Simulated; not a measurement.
# Cl8Sn4, a composed functional: a self-consistent calculation at fixed positions

Program: an electronic-structure code (development build), plane waves with its own PAW datasets. The cell matches entry 2310517 of the Crystallography Open Database, at 0.997 times its volume per atom.

## Input

Lengths are in Å, energies in eV and positions fractional. Keys for the starting density, mixing and convergence are left out.

```yaml
crystal:
  lattice:
    - [7.785744, 0.0, 0.0]
    - [0.0, 9.198427, 0.0]
    - [0.0, 0.0, 4.425875]
  atoms:
    - { symbol: Cl, position: [0.022, 0.845, 0.25] }
    - { symbol: Cl, position: [0.978, 0.155, 0.75] }
    - { symbol: Cl, position: [0.522, 0.655, 0.25] }
    - { symbol: Cl, position: [0.478, 0.345, 0.75] }
    - { symbol: Cl, position: [0.644, 0.075, 0.25] }
    - { symbol: Cl, position: [0.356, 0.925, 0.75] }
    - { symbol: Cl, position: [0.144, 0.425, 0.25] }
    - { symbol: Cl, position: [0.856, 0.575, 0.75] }
    - { symbol: Sn, position: [0.231, 0.074, 0.25] }
    - { symbol: Sn, position: [0.769, 0.926, 0.75] }
    - { symbol: Sn, position: [0.731, 0.426, 0.25] }
    - { symbol: Sn, position: [0.269, 0.574, 0.75] }
kpoints:
  mp_grid: { grid: [3, 2, 4], shift: [0.5, 0.5, 0.0] }
magnetization:
  spin_polarized: false
scf:
  occupations: { method: fermi_dirac }
  lower_state_search: "off"
hamiltonian:
  pseudopotentials: { kind: paw }
  xc: { exchange: b88, correlation: lyp }
basis:
  ecutwfc: 420
```

## Result

- Free energy: -32851.2535 eV per cell, -2737.6045 eV per atom (its zero depends on the PAW datasets)
- Energy extrapolated to zero smearing: -32851.2535 eV per cell
- Valence electrons: 112
- k-points at the start of the run: 6
- Spin: not polarised

Electrons near each atom are the smooth valence density's integral over a sphere (radii in Å: Cl 1.28, Sn 1.40). The spheres may overlap, only waves up to 11 Å⁻¹ are summed, and the values aren't ionic charges.

| Atom | Electrons |
|---|---|
| Cl 1 | 6.20 |
| Cl 2 | 6.20 |
| Cl 3 | 6.20 |
| Cl 4 | 6.20 |
| Cl 5 | 6.21 |
| Cl 6 | 6.21 |
| Cl 7 | 6.21 |
| Cl 8 | 6.21 |
| Sn 9 | 11.92 |
| Sn 10 | 11.92 |
| Sn 11 | 11.92 |
| Sn 12 | 11.92 |

Long-wave Fourier components of the smooth valence density, as its integral over the cell times exp(-iG·r), in electrons:

| h k l | d, Å | Re | Im |
|---|---|---|---|
| 1 1 0 | 5.943 | 5.10 | 0.00 |
| 1 -1 0 | 5.943 | 5.10 | 0.00 |
| 0 2 0 | 4.599 | 29.8 | 0.00 |
| 0 1 1 | 3.988 | -10.6 | 0.00 |
| 0 1 -1 | 3.988 | 10.6 | 0.00 |
| 1 2 0 | 3.960 | -16.6 | 0.00 |
| 1 -2 0 | 3.960 | 16.6 | 0.00 |
| 2 0 0 | 3.893 | -24.0 | 0.00 |
| 2 1 0 | 3.585 | -7.56 | 0.00 |
| 2 -1 0 | 3.585 | 7.56 | 0.00 |
| 1 1 1 | 3.550 | -21.6 | 0.00 |
| 1 1 -1 | 3.550 | 21.6 | 0.00 |
| 1 -1 1 | 3.550 | -21.6 | 0.00 |
| 1 -1 -1 | 3.550 | 21.6 | 0.00 |

This state isn't known to be the ground state.
